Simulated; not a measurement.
# Ni2Te2, PBE: a self-consistent calculation at fixed positions

Program: an electronic-structure code (development build), plane waves with its own PAW datasets. The cell is a known structure type with other elements put in, at an estimated volume. It was generated, and needn't be a real material.

## Input

Lengths are in Å, energies in eV and positions fractional. Keys for the starting density, mixing and convergence are left out.

```yaml
crystal:
  lattice:
    - [5.7552448, 2.8776224, 2.8776224]
    - [2.8776224, 5.7552448, 2.8776224]
    - [2.8776224, 2.8776224, 5.7552448]
  atoms:
    - { symbol: Ni, position: [0.0, 0.0, 0.0], spin: 2.0 }
    - { symbol: Ni, position: [0.5, 0.5, 0.5], spin: -2.0 }
    - { symbol: Te, position: [0.25, 0.25, 0.25] }
    - { symbol: Te, position: [0.75, 0.75, 0.75] }
kpoints:
  mp_grid: { grid: [5, 5, 5], shift: [0.5, 0.5, 0.5] }
magnetization:
  spin_polarized: true
scf:
  occupations: { method: gaussian, width: 0.0438 }
hamiltonian:
  pseudopotentials: { kind: paw }
  xc: pbe
basis:
  ecutwfc: 420
```

## Result

- Free energy: -25638.5612 eV per cell, -6409.6403 eV per atom (its zero depends on the PAW datasets)
- Energy extrapolated to zero smearing: -25638.5607 eV per cell
- Valence electrons: 68
- k-points at the start of the run: 19
- Spin: collinear
- Total spin moment of the cell: about 0.0 μB

Electrons near each atom are the smooth valence density's integral over a sphere (radii in Å: Ni 1.38, Te 1.40). The spheres may overlap, only waves up to 11 Å⁻¹ are summed, and the values aren't ionic charges. The spin moments are the program's own, from other spheres that don't overlap.

| Atom | Electrons | Spin moment, μB |
|---|---|---|
| Ni 1 | 17.15 | 0.63 |
| Ni 2 | 17.15 | -0.63 |
| Te 3 | 13.91 | 0.00 |
| Te 4 | 13.91 | 0.00 |

Long-wave Fourier components of the smooth valence density, as the integral over the cell of the density times exp(-iG·r), in electrons:

| h k l | d, Å | Re | Im |
|---|---|---|---|
| 0 1 1 | 3.323 | 8.09 | 0.00 |
| 1 0 1 | 3.323 | 8.09 | 0.00 |
| 1 1 0 | 3.323 | 8.09 | 0.00 |
| 2 2 2 | 3.323 | 8.10 | 0.00 |
| 1 1 2 | 2.878 | 44.5 | 0.00 |
| 1 2 1 | 2.878 | 44.5 | 0.00 |
| 2 1 1 | 2.878 | 44.5 | 0.00 |
| 0 1 -1 | 2.035 | 33.6 | 0.00 |
| 1 0 -1 | 2.035 | 33.6 | 0.00 |
| 1 -1 0 | 2.035 | 33.6 | 0.00 |
| 2 3 3 | 2.035 | 33.6 | 0.00 |
| 3 3 2 | 2.035 | 33.6 | 0.00 |
| 3 2 3 | 2.035 | 33.6 | 0.00 |
| 0 0 2 | 1.735 | 8.74 | 0.00 |

This state isn't known to be the ground state.
